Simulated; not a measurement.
# CdAgSb2Ca, PBE: a self-consistent calculation at fixed positions

Program: an electronic-structure code (development build), plane waves with its own PAW datasets. The cell is a crystal's, with a point defect. It was generated, and needn't be a real material.

## Input

Lengths are in Å, energies in eV and positions fractional. Keys for the starting density, mixing and convergence are left out.

```yaml
crystal:
  lattice:
    - [2.342164, 3.923473, -0.127849]
    - [-2.391009, 3.951673, -0.068796]
    - [-0.096499, -0.185526, 7.514592]
  atoms:
    - { symbol: Cd, position: [0.31267, 0.325416, 0.645367] }
    - { symbol: Ag, position: [0.643044, 0.692356, 0.344891] }
    - { symbol: Sb, position: [0.373291, 0.315604, 0.239636] }
    - { symbol: Sb, position: [0.686603, 0.627699, 0.753493] }
    - { symbol: Ca, position: [0.962466, 0.022779, 0.983288] }
kpoints:
  mp_grid: { grid: [5, 5, 3], shift: [0.0, 0.0, 0.0] }
magnetization:
  spin_polarized: false
scf:
  occupations: { method: fermi_dirac }
  lower_state_search: "off"
hamiltonian:
  pseudopotentials: { kind: paw }
  xc: pbe
basis:
  ecutwfc: 420
```

## Result

- Free energy: -30632.2750 eV per cell, -6126.4550 eV per atom (its zero depends on the PAW datasets)
- Energy extrapolated to zero smearing: -30632.2406 eV per cell
- Valence electrons: 79
- k-points at the start of the run: 38
- Spin: not polarised

Electrons near each atom are the smooth valence density's integral over a sphere (radii in Å: Cd 1.40, Ag 1.40, Sb 1.40, Ca 1.40). The spheres may overlap, only waves up to 11 Å⁻¹ are summed, and the values aren't ionic charges.

| Atom | Electrons |
|---|---|
| Cd 1 | 18.76 |
| Ag 2 | 18.05 |
| Sb 3 | 13.17 |
| Sb 4 | 13.26 |
| Ca 5 | 8.43 |

Long-wave Fourier components of the smooth valence density, as its integral over the cell times exp(-iG·r), in electrons:

| h k l | d, Å | Re | Im |
|---|---|---|---|
| 0 0 1 | 7.506 | -11.3 | 1.00 |
| 0 1 0 | 4.079 | -17.8 | -3.18 |
| 1 0 0 | 4.032 | -20.6 | 1.09 |
| 1 1 0 | 3.934 | -19.2 | -0.14 |
| 0 0 2 | 3.753 | -23.6 | -0.84 |
| 1 0 -1 | 3.624 | 10.8 | -3.07 |
| 0 1 -1 | 3.589 | 7.81 | 2.97 |
| 0 1 1 | 3.578 | 17.7 | -4.29 |
| 1 1 -1 | 3.558 | 16.2 | 2.06 |
| 1 0 1 | 3.483 | 17.0 | 9.83 |
| 1 1 1 | 3.415 | 14.9 | -0.41 |
| 1 0 -2 | 2.814 | 39.7 | -0.60 |
| 1 1 -2 | 2.786 | -4.36 | -1.87 |
| 0 1 -2 | 2.767 | 39.4 | -3.38 |

This state isn't known to be the ground state.
